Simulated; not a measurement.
# Np4, a composed functional: a self-consistent calculation at fixed positions

Program: an electronic-structure code (development build), plane waves with its own PAW datasets. The cell matches entry 9008586 of the Crystallography Open Database, at 1.000 times its volume per atom.

## Input

Lengths are in Å, energies in eV and positions fractional. Keys for the starting density, mixing and convergence are left out.

```yaml
crystal:
  lattice:
    - [4.897, 0.0, 0.0]
    - [0.0, 4.897, 0.0]
    - [0.0, 0.0, 3.388]
  atoms:
    - { symbol: Np, position: [0.0, 0.0, 0.0], spin: 3.0 }
    - { symbol: Np, position: [0.5, 0.5, 0.0], spin: -3.0 }
    - { symbol: Np, position: [0.0, 0.5, 0.625], spin: 3.0 }
    - { symbol: Np, position: [0.5, 0.0, 0.375], spin: -3.0 }
kpoints:
  mp_grid: { grid: [4, 4, 5], shift: [0, 0, 0] }
magnetization:
  spin_polarized: true
scf:
  occupations: { method: fermi_dirac }
hamiltonian:
  pseudopotentials: { kind: paw }
  xc:
    exchange: hjs_pbesol
    correlation: pbesol
    exx: { coeff: 0.217, omega: 0.239 }
basis:
  ecutwfc: 420
```

## Result

- Free energy: -57663.3535 eV per cell, -14415.8384 eV per atom (its zero depends on the PAW datasets)
- Energy extrapolated to zero smearing: -57663.2882 eV per cell
- Valence electrons: 60
- k-points at the start of the run: 27
- Spin: collinear
- Total spin moment of the cell: about 0.0 μB

Electrons near each atom are the smooth valence density's integral over a sphere (radii in Å: Np 1.40). The spheres may overlap, only waves up to 11 Å⁻¹ are summed, and the values aren't ionic charges. The spin moments are the program's own, from other spheres that don't overlap.

| Atom | Electrons | Spin moment, μB |
|---|---|---|
| Np 1 | 12.75 | 3.03 |
| Np 2 | 12.75 | -3.03 |
| Np 3 | 12.73 | 3.12 |
| Np 4 | 12.73 | -3.12 |

Long-wave Fourier components of the smooth valence density, as the integral over the cell of the density times exp(-iG·r), in electrons:

| h k l | d, Å | Re | Im |
|---|---|---|---|
| 0 0 1 | 3.388 | 4.64 | 0.00 |
| 0 1 1 | 2.786 | 0.00 | -8.30 |
| 0 1 -1 | 2.786 | 0.00 | 8.30 |
| 1 0 1 | 2.786 | 0.00 | 8.26 |
| 1 0 -1 | 2.786 | 0.00 | -8.26 |
| 0 2 0 | 2.449 | 18.0 | 0.00 |
| 2 0 0 | 2.449 | 17.9 | -0.01 |
| 1 1 1 | 2.422 | 15.0 | 0.01 |
| 1 1 -1 | 2.422 | 15.0 | 0.01 |
| 1 -1 1 | 2.422 | 15.0 | 0.01 |
| 1 -1 -1 | 2.422 | 15.0 | 0.01 |
| 0 2 1 | 1.984 | 1.59 | 0.00 |
| 0 2 -1 | 1.984 | 1.59 | 0.00 |
| 2 0 1 | 1.984 | 1.56 | -0.01 |

This state isn't known to be the ground state. An open f shell has many self-consistent states, and a run often ends in a higher one.
